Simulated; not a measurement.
# Bi, r2SCAN: a self-consistent calculation at fixed positions

Program: an electronic-structure code (development build), plane waves with its own PAW datasets. The cell is a known structure type with other elements put in, at an estimated volume. It was generated, and needn't be a real material.

## Input

Lengths are in Å, energies in eV and positions fractional. Keys for the starting density, mixing and convergence are left out.

```yaml
crystal:
  lattice:
    - [0.0, 3.533641, 0.0]
    - [3.533641, 0.0, 0.0]
    - [1.766821, 1.766821, -2.688319]
  atoms:
    - { symbol: Bi, position: [0.0, 0.0, 0.0] }
kpoints:
  mp_grid: { grid: [6, 6, 7], shift: [0.5, 0.5, 0.5] }
magnetization:
  spin_polarized: false
scf:
  occupations: { method: fermi_dirac }
  lower_state_search: "off"
hamiltonian:
  pseudopotentials: { kind: paw }
  xc: r2scan
basis:
  ecutwfc: 500
```

## Result

- Free energy: -12410.7108 eV per cell, -12410.7108 eV per atom (its zero depends on the PAW datasets)
- Energy extrapolated to zero smearing: -12410.6948 eV per cell
- Valence electrons: 15
- k-points at the start of the run: 75
- Spin: not polarised

Electrons near each atom are the smooth valence density's integral over a sphere (radii in Å: Bi 1.40). The spheres may overlap, only waves up to 11 Å⁻¹ are summed, and the values aren't ionic charges.

| Atom | Electrons |
|---|---|
| Bi 1 | 12.70 |

Long-wave Fourier components of the smooth valence density, as its integral over the cell times exp(-iG·r), in electrons:

| h k l | d, Å | Re | Im |
|---|---|---|---|
| 0 1 0 | 2.953 | 7.71 | 0.00 |
| 0 1 1 | 2.953 | 7.72 | 0.00 |
| 1 0 0 | 2.953 | 7.71 | 0.00 |
| 1 0 1 | 2.953 | 7.72 | 0.00 |
| 0 0 1 | 2.688 | 6.92 | 0.00 |
| 1 1 1 | 2.499 | 6.25 | 0.00 |
| 1 -1 0 | 2.499 | 6.24 | 0.00 |
| 1 1 0 | 1.830 | 3.68 | 0.00 |
| 1 1 2 | 1.830 | 3.69 | 0.00 |
| 1 -1 1 | 1.830 | 3.69 | 0.00 |
| 1 -1 -1 | 1.830 | 3.69 | 0.00 |
| 0 2 1 | 1.767 | 3.43 | 0.00 |
| 2 0 1 | 1.767 | 3.43 | 0.00 |
| 0 1 2 | 1.598 | 2.66 | 0.00 |

This state isn't known to be the ground state.
